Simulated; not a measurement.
# Tl4S4, r2SCAN with spin-orbit coupling: a self-consistent calculation at fixed positions

Program: an electronic-structure code (development build), plane waves with its own PAW datasets. The cell is a known structure type with other elements put in, at an estimated volume. It was generated, and needn't be a real material.

## Input

Lengths are in Å, energies in eV and positions fractional. Keys for the starting density, mixing and convergence are left out.

```yaml
crystal:
  lattice:
    - [-3.895137, 3.895137, 3.385661]
    - [3.895137, -3.895137, 3.385661]
    - [3.895137, 3.895137, -3.385661]
  atoms:
    - { symbol: Tl, position: [0.25, 0.25, 0.0] }
    - { symbol: Tl, position: [0.75, 0.75, 0.0] }
    - { symbol: Tl, position: [0.75, 0.25, 0.5] }
    - { symbol: Tl, position: [0.25, 0.75, 0.5] }
    - { symbol: S, position: [0.6784, 0.1784, 0.8568] }
    - { symbol: S, position: [0.1784, 0.3216, 0.5] }
    - { symbol: S, position: [0.3216, 0.8216, 0.1432] }
    - { symbol: S, position: [0.8216, 0.6784, 0.5] }
kpoints:
  mp_grid: { grid: [4, 4, 3], shift: [0.0, 0.0, 0.0] }
magnetization:
  noncollinear: true
  spin_orbit: true
scf:
  occupations: { method: fermi_dirac }
hamiltonian:
  pseudopotentials: { kind: paw_fr }
  xc: r2scan
basis:
  ecutwfc: 500
```

## Result

- Free energy: -49326.9816 eV per cell, -6165.8727 eV per atom (its zero depends on the PAW datasets)
- Energy extrapolated to zero smearing: -49326.9806 eV per cell
- Valence electrons: 76
- k-points at the start of the run: 17
- Spin: spinor wavefunctions, with every site's spin moment under 0.01 μB

Electrons near each atom are the smooth valence density's integral over a sphere (radii in Å: Tl 1.40, S 1.32). The spheres may overlap, only waves up to 11 Å⁻¹ are summed, and the values aren't ionic charges.

| Atom | Electrons |
|---|---|
| Tl 1 | 11.17 |
| Tl 2 | 11.17 |
| Tl 3 | 11.30 |
| Tl 4 | 11.30 |
| S 5 | 5.21 |
| S 6 | 5.21 |
| S 7 | 5.21 |
| S 8 | 5.21 |

Long-wave Fourier components of the smooth valence density, as its integral over the cell times exp(-iG·r), in electrons:

| h k l | d, Å | Re | Im |
|---|---|---|---|
| 0 0 1 | 5.509 | -3.50 | 0.00 |
| 1 -1 0 | 5.509 | -3.50 | 0.00 |
| 1 -1 1 | 3.895 | 25.4 | 0.00 |
| 1 -1 -1 | 3.895 | 25.4 | 0.00 |
| 1 1 -1 | 3.386 | -18.1 | 0.00 |
| 0 1 1 | 3.098 | 7.86 | 0.00 |
| 0 1 -2 | 3.098 | -7.86 | 0.00 |
| 1 0 1 | 3.098 | -7.86 | 0.00 |
| 1 0 -2 | 3.098 | 7.86 | 0.00 |
| 1 -2 0 | 3.098 | -7.86 | 0.00 |
| 1 -2 1 | 3.098 | 7.86 | 0.00 |
| 2 -1 0 | 3.098 | 7.86 | 0.00 |
| 2 -1 -1 | 3.098 | -7.86 | 0.00 |
| 1 1 0 | 2.884 | -1.91 | 0.00 |

This state isn't known to be the ground state.
